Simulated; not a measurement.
# ZnPtC6N6, a composed functional: a self-consistent calculation at fixed positions

Program: an electronic-structure code (development build), plane waves with its own PAW datasets. The cell is strained, with displaced atoms. It was generated, and needn't be a real material.

## Input

Lengths are in Å, energies in eV and positions fractional. Keys for the starting density, mixing and convergence are left out.

```yaml
crystal:
  lattice:
    - [-0.04692712, 5.15767864, 5.05935269]
    - [5.07119023, -0.11588153, 5.12830709]
    - [5.04927319, 5.20471601, -0.09396449]
  atoms:
    - { symbol: Zn, position: [0.49733848, 0.49847389, 0.50827898] }
    - { symbol: Pt, position: [0.00297894, 0.00081499, 0.99461221] }
    - { symbol: C, position: [0.19056285, 0.18734259, 0.8058689] }
    - { symbol: C, position: [0.80283173, 0.80285211, 0.19731604] }
    - { symbol: C, position: [0.80452131, 0.18755383, 0.20116306] }
    - { symbol: C, position: [0.2009861, 0.80820194, 0.79517806] }
    - { symbol: C, position: [0.19405411, 0.79514766, 0.18607852] }
    - { symbol: C, position: [0.81001142, 0.19539913, 0.80974922] }
    - { symbol: "N", position: [0.29789129, 0.29266588, 0.70190565] }
    - { symbol: "N", position: [0.70594206, 0.70055697, 0.29210233] }
    - { symbol: "N", position: [0.70611056, 0.3002727, 0.29085593] }
    - { symbol: "N", position: [0.30037926, 0.70230103, 0.69323137] }
    - { symbol: "N", position: [0.2952226, 0.70056469, 0.30113849] }
    - { symbol: "N", position: [0.70203884, 0.30024491, 0.69993484] }
kpoints:
  mp_grid: { grid: [3, 3, 3], shift: [0.5, 0.0, 0.5] }
magnetization:
  spin_polarized: false
scf:
  occupations: { method: fermi_dirac }
  lower_state_search: "off"
hamiltonian:
  pseudopotentials: { kind: paw }
  xc: { exchange: { rpbe: 0.49, pbe: 0.51 }, correlation: pbe }
basis:
  ecutwfc: 420
```

## Result

- Free energy: -19661.4461 eV per cell, -1404.3890 eV per atom (its zero depends on the PAW datasets)
- Energy extrapolated to zero smearing: -19661.4461 eV per cell
- Valence electrons: 84
- k-points at the start of the run: 14
- Spin: not polarised

Electrons near each atom are the smooth valence density's integral over a sphere (radii in Å: Zn 1.40, Pt 1.40, C 1.06, N 1.02). The spheres may overlap, only waves up to 11 Å⁻¹ are summed, and the values aren't ionic charges.

| Atom | Electrons |
|---|---|
| Zn 1 | 11.71 |
| Pt 2 | 17.95 |
| C 3 | 5.05 |
| C 4 | 5.25 |
| C 5 | 5.25 |
| C 6 | 5.14 |
| C 7 | 4.78 |
| C 8 | 4.78 |
| N 9 | 5.52 |
| N 10 | 5.71 |
| N 11 | 5.68 |
| N 12 | 5.64 |
| N 13 | 5.39 |
| N 14 | 5.38 |

Long-wave Fourier components of the smooth valence density, as its integral over the cell times exp(-iG·r), in electrons:

| h k l | d, Å | Re | Im |
|---|---|---|---|
| 0 1 0 | 6.028 | 3.69 | -0.03 |
| 0 0 1 | 5.995 | 3.52 | 0.89 |
| 1 0 0 | 5.925 | 3.86 | -0.40 |
| 1 1 1 | 5.853 | 4.28 | 0.47 |
| 1 0 1 | 5.237 | 44.0 | 0.18 |
| 1 1 0 | 5.139 | 43.3 | -0.52 |
| 0 1 1 | 5.083 | 43.2 | 0.28 |
| 0 1 -1 | 3.727 | 14.0 | -0.63 |
| 1 -1 0 | 3.672 | 13.9 | -0.11 |
| 1 0 -1 | 3.623 | 13.3 | 0.58 |
| 1 1 2 | 3.623 | 14.2 | -0.31 |
| 2 1 1 | 3.612 | 14.1 | -0.72 |
| 1 2 1 | 3.605 | 13.9 | -0.55 |
| 1 -1 1 | 3.182 | 3.63 | 0.64 |

This state isn't known to be the ground state.
